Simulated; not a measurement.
# Sn2Co3S2, PBE: a self-consistent calculation at fixed positions

Program: an electronic-structure code (development build), plane waves with its own PAW datasets. The cell is a known structure type with other elements put in, then strained and with its atoms displaced. It was generated, and needn't be a real material.

## Input

Lengths are in Å, energies in eV and positions fractional. Keys for the starting density, mixing and convergence are left out.

```yaml
crystal:
  lattice:
    - [-0.000743, -3.0464, 4.377014]
    - [2.577272, -1.612499, -4.372717]
    - [2.919604, 1.610728, 4.370549]
  atoms:
    - { symbol: Sn, position: [0.022338, 0.017807, 0.016326] }
    - { symbol: Co, position: [0.985737, 0.47777, 0.521928], spin: 3, spin_axis: [1.0, 0.0, 0.0] }
    - { symbol: Co, position: [0.51334, 0.979062, 0.514249], spin: 3, spin_axis: [-0.5, 0.86602, 0.0] }
    - { symbol: Co, position: [0.993322, 0.023959, 0.509079], spin: 3, spin_axis: [-0.49999, -0.86603, 0.0] }
    - { symbol: S, position: [0.711968, 0.251268, 0.816831] }
    - { symbol: S, position: [0.29783, 0.695068, 0.152902] }
    - { symbol: Sn, position: [0.509719, 0.493232, 0.476286] }
kpoints:
  mp_grid: { grid: [4, 4, 4], shift: [0.0, 0.0, 0.5] }
magnetization:
  noncollinear: true
  spin_orbit: false
scf:
  occupations: { method: fermi_dirac }
hamiltonian:
  pseudopotentials: { kind: paw }
  xc: pbe
basis:
  ecutwfc: 420
```

## Result

- Free energy: -29232.2208 eV per cell, -4176.0315 eV per atom (its zero depends on the PAW datasets)
- Energy extrapolated to zero smearing: -29232.1444 eV per cell
- Valence electrons: 91
- k-points at the start of the run: 32
- Spin: spinor wavefunctions
- Total spin moment of the cell: about (0.4, 0.3, 0.0) μB

Electrons near each atom are the smooth valence density's integral over a sphere (radii in Å: Sn 1.40, Co 1.39, S 1.32). The spheres may overlap, only waves up to 11 Å⁻¹ are summed, and the values aren't ionic charges. The spin moments are the program's own, under a smooth weight round each atom that overlaps its neighbours', so an atom can show some of a neighbour's spin and they needn't add up to the total.

| Atom | Electrons | Spin moment (x, y, z), μB |
|---|---|---|
| Sn 1 | 12.19 | 0.00, 0.00, 0.00 |
| Co 2 | 17.29 | 0.14, 0.11, 0.00 |
| Co 3 | 17.44 | 0.15, 0.12, 0.00 |
| Co 4 | 17.27 | 0.13, 0.10, 0.00 |
| S 5 | 6.20 | 0.01, 0.01, 0.00 |
| S 6 | 5.38 | 0.01, 0.01, 0.00 |
| Sn 7 | 12.30 | 0.00, 0.00, 0.00 |

Long-wave Fourier components of the smooth valence density, as its integral over the cell times exp(-iG·r), in electrons:

| h k l | d, Å | Re | Im |
|---|---|---|---|
| 0 0 1 | 4.556 | -40.0 | 1.92 |
| 1 -1 1 | 4.373 | 13.2 | -10.9 |
| 1 0 0 | 4.372 | 12.4 | 2.39 |
| 0 1 0 | 4.368 | 13.0 | -4.14 |
| 1 -1 0 | 3.826 | -0.91 | 6.46 |
| 1 0 1 | 3.825 | -2.04 | -3.51 |
| 0 1 -1 | 3.820 | -1.53 | 0.53 |
| 1 -1 2 | 2.746 | 7.80 | 9.25 |
| 1 0 -1 | 2.746 | 6.23 | -6.15 |
| 0 1 1 | 2.746 | 6.15 | 2.82 |
| 2 -1 1 | 2.666 | 7.43 | -1.38 |
| 1 -2 1 | 2.663 | 6.61 | -5.80 |
| 1 1 0 | 2.662 | 6.71 | -5.96 |
| 1 -1 -1 | 2.353 | 8.77 | -0.34 |

This state isn't known to be the ground state.
